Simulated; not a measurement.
# Sb2Ca4, a composed functional: a self-consistent calculation at fixed positions

Program: an electronic-structure code (development build), plane waves with its own PAW datasets. The cell matches entry 2106328 of the Crystallography Open Database, at 0.998 times its volume per atom.

## Input

Lengths are in Å, energies in eV and positions fractional. Keys for the starting density, mixing and convergence are left out.

```yaml
crystal:
  lattice:
    - [0.0, 4.686886, 0.0]
    - [4.686886, 0.0, 0.0]
    - [2.343443, 2.343443, -8.189559]
  atoms:
    - { symbol: Sb, position: [0.1322, 0.1322, 0.7356] }
    - { symbol: Ca, position: [0.658, 0.658, 0.684] }
    - { symbol: Ca, position: [0.3238, 0.3238, 0.3524] }
    - { symbol: Ca, position: [0.5, 0.0, 0.0] }
    - { symbol: Ca, position: [0.0, 0.5, 0.0] }
    - { symbol: Sb, position: [0.8549, 0.8549, 0.2902] }
kpoints:
  mp_grid: { grid: [4, 4, 3], shift: [0.5, 0.5, 0.5] }
magnetization:
  spin_polarized: false
scf:
  occupations: { method: gaussian, width: 0.0284 }
  lower_state_search: "off"
hamiltonian:
  pseudopotentials: { kind: paw }
  xc: { exchange: r2scan, correlation: pbe }
basis:
  ecutwfc: 500
```

## Result

- Free energy: -20290.8475 eV per cell, -3381.8079 eV per atom (its zero depends on the PAW datasets)
- Energy extrapolated to zero smearing: -20290.8475 eV per cell
- Valence electrons: 70
- k-points at the start of the run: 16
- Spin: not polarised

Electrons near each atom are the smooth valence density's integral over a sphere (radii in Å: Sb 1.40, Ca 1.40). The spheres may overlap, only waves up to 11 Å⁻¹ are summed, and the values aren't ionic charges.

| Atom | Electrons |
|---|---|
| Sb 1 | 13.29 |
| Ca 2 | 8.36 |
| Ca 3 | 8.33 |
| Ca 4 | 8.46 |
| Ca 5 | 8.46 |
| Sb 6 | 13.22 |

Long-wave Fourier components of the smooth valence density, as the integral over the cell of the density times exp(-iG·r), in electrons:

| h k l | d, Å | Re | Im |
|---|---|---|---|
| 0 0 1 | 8.190 | 4.33 | 1.39 |
| 0 1 0 | 4.506 | 7.68 | 0.21 |
| 0 1 1 | 4.506 | 7.68 | -0.21 |
| 1 0 0 | 4.506 | 7.68 | 0.21 |
| 1 0 1 | 4.506 | 7.68 | -0.21 |
| 0 0 2 | 4.095 | -13.3 | 4.98 |
| 0 1 2 | 3.556 | -5.25 | -0.02 |
| 0 1 -1 | 3.556 | -5.25 | 0.02 |
| 1 0 2 | 3.556 | -5.25 | -0.02 |
| 1 0 -1 | 3.556 | -5.25 | 0.02 |
| 1 1 1 | 3.314 | 19.5 | 0.00 |
| 1 -1 0 | 3.314 | 19.5 | 0.00 |
| 1 1 0 | 3.072 | -20.0 | -0.94 |
| 1 1 2 | 3.072 | -20.0 | 0.94 |

This state isn't known to be the ground state.
